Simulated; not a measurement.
# RbO8AuSe, PBE: a self-consistent calculation at fixed positions

Program: an electronic-structure code (development build), plane waves with its own PAW datasets. The cell is a crystal's, with a point defect. It was generated, and needn't be a real material.

## Input

Lengths are in Å, energies in eV and positions fractional. Keys for the starting density, mixing and convergence are left out.

```yaml
crystal:
  lattice:
    - [-0.030909, 5.22883, -0.030672]
    - [5.345878, -2.646311, 0.018157]
    - [3.250997, 0.019369, -6.555236]
  atoms:
    - { symbol: Rb, position: [0.510679, 0.999474, 0.503578] }
    - { symbol: O, position: [0.674561, 0.345311, 0.07107] }
    - { symbol: O, position: [0.323788, 0.644901, 0.927616] }
    - { symbol: Au, position: [0.0009, 0.001035, 0.004304] }
    - { symbol: O, position: [0.377672, 0.237787, 0.786152] }
    - { symbol: O, position: [0.142158, 0.766095, 0.205525] }
    - { symbol: O, position: [0.625445, 0.767576, 0.209136] }
    - { symbol: O, position: [0.85797, 0.239033, 0.785065] }
    - { symbol: Se, position: [0.30204, 0.617588, 0.147925] }
    - { symbol: O, position: [0.854274, 0.709596, 0.667575] }
    - { symbol: O, position: [0.146414, 0.280641, 0.336623] }
kpoints:
  mp_grid: { grid: [4, 4, 3], shift: [0.5, 0.5, 0.0] }
magnetization:
  spin_polarized: true
scf:
  occupations: { method: fermi_dirac }
hamiltonian:
  pseudopotentials: { kind: paw }
  xc: pbe
total_charge: 1
basis:
  ecutwfc: 420
```

## Result

- Free energy: -26406.2885 eV per cell, -2400.5717 eV per atom (its zero depends on the PAW datasets)
- Energy extrapolated to zero smearing: -26406.2003 eV per cell
- Valence electrons: 91
- k-points at the start of the run: 24
- Spin: collinear
- Total spin moment of the cell: about 7.0 μB

Electrons near each atom are the smooth valence density's integral over a sphere (radii in Å: Rb 1.40, O 0.95, Au 1.40, Se 1.40). The spheres may overlap, only waves up to 11 Å⁻¹ are summed, and the values aren't ionic charges. The spin moments are the program's own, from other spheres that don't overlap.

| Atom | Electrons | Spin moment, μB |
|---|---|---|
| Rb 1 | 7.44 | 0.01 |
| O 2 | 5.04 | 1.83 |
| O 3 | 5.82 | 0.07 |
| Au 4 | 17.95 | 0.18 |
| O 5 | 5.21 | 1.11 |
| O 6 | 5.83 | 0.03 |
| O 7 | 5.76 | 0.06 |
| O 8 | 5.19 | 1.13 |
| Se 9 | 18.37 | 0.00 |
| O 10 | 5.00 | 1.89 |
| O 11 | 5.58 | 0.17 |

Long-wave Fourier components of the smooth valence density, as its integral over the cell times exp(-iG·r), in electrons:

| h k l | d, Å | Re | Im |
|---|---|---|---|
| 0 0 1 | 6.557 | 27.7 | -11.6 |
| 0 1 1 | 5.080 | 14.1 | 12.7 |
| 0 1 0 | 4.776 | 5.18 | 8.53 |
| 1 -1 0 | 4.617 | 4.59 | 12.4 |
| 1 0 0 | 4.556 | 5.31 | -12.1 |
| 1 0 1 | 4.204 | -2.81 | -5.06 |
| 1 -1 -1 | 4.200 | -3.26 | 3.38 |
| 0 1 2 | 3.531 | 34.7 | 4.62 |
| 1 -1 1 | 3.457 | 19.5 | 8.86 |
| 1 0 -1 | 3.404 | 20.5 | -9.21 |
| 0 0 2 | 3.278 | -0.99 | -11.6 |
| 0 1 -1 | 3.237 | -13.2 | -0.44 |
| 1 0 2 | 2.995 | 6.09 | 5.51 |
| 1 -1 -2 | 2.975 | 6.32 | -6.35 |

This state isn't known to be the ground state.
